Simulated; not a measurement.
# Si2V6, BLYP: a self-consistent calculation at fixed positions

Program: an electronic-structure code (development build), plane waves with its own PAW datasets. The cell is disordered. It was generated, and needn't be a real material.

## Input

Lengths are in Å, energies in eV and positions fractional. Keys for the starting density, mixing and convergence are left out.

```yaml
crystal:
  lattice:
    - [4.734249, 0.700802, 1.212128]
    - [-0.642783, 4.45793, -0.248008]
    - [0.261051, 0.531537, 5.280203]
  atoms:
    - { symbol: Si, position: [0.736883, 0.021842, 0.594183] }
    - { symbol: Si, position: [0.772515, 0.208623, 0.216099] }
    - { symbol: V, position: [0.313029, 0.084777, 0.224511] }
    - { symbol: V, position: [0.491007, 0.633844, 0.948339] }
    - { symbol: V, position: [0.153664, 0.268292, 0.832535] }
    - { symbol: V, position: [0.972757, 0.495658, 0.468766] }
    - { symbol: V, position: [0.95484, 0.762181, 0.042134] }
    - { symbol: V, position: [0.470295, 0.657409, 0.473189] }
kpoints:
  mp_grid: { grid: [4, 4, 4], shift: [0.0, 0.0, 0.0] }
magnetization:
  spin_polarized: false
scf:
  occupations: { method: methfessel_paxton, width: 0.0281 }
  lower_state_search: "off"
hamiltonian:
  pseudopotentials: { kind: paw }
  xc: blyp
basis:
  ecutwfc: 420
```

## Result

- Free energy: -18789.4193 eV per cell, -2348.6774 eV per atom (its zero depends on the PAW datasets)
- Energy extrapolated to zero smearing: -18789.4194 eV per cell
- Valence electrons: 86
- k-points at the start of the run: 36
- Spin: not polarised

Electrons near each atom are the smooth valence density's integral over a sphere (radii in Å: Si 1.40, V 1.40). The spheres may overlap, only waves up to 11 Å⁻¹ are summed, and the values aren't ionic charges.

| Atom | Electrons |
|---|---|
| Si 1 | 3.87 |
| Si 2 | 4.34 |
| V 3 | 12.48 |
| V 4 | 12.41 |
| V 5 | 12.49 |
| V 6 | 12.64 |
| V 7 | 12.55 |
| V 8 | 12.53 |

Long-wave Fourier components of the smooth valence density, as its integral over the cell times exp(-iG·r), in electrons:

| h k l | d, Å | Re | Im |
|---|---|---|---|
| 0 0 1 | 5.055 | 4.98 | -5.79 |
| 1 0 0 | 4.700 | 1.75 | -11.6 |
| 0 1 0 | 4.507 | -11.8 | 8.45 |
| 1 0 1 | 4.129 | 2.12 | -2.18 |
| 0 1 1 | 3.437 | 11.8 | -5.22 |
| 0 1 -1 | 3.296 | 4.95 | 10.2 |
| 1 -1 0 | 3.290 | 9.51 | 4.75 |
| 1 1 0 | 3.217 | -11.5 | -13.7 |
| 1 1 1 | 3.067 | 2.48 | 8.40 |
| 1 -1 1 | 3.022 | -0.24 | -0.03 |
| 1 0 -1 | 3.013 | 2.24 | -5.65 |
| 1 0 2 | 2.579 | 5.91 | 7.39 |
| 1 -1 -1 | 2.552 | 28.4 | -12.2 |
| 0 0 2 | 2.527 | 14.8 | 9.04 |

This state isn't known to be the ground state.
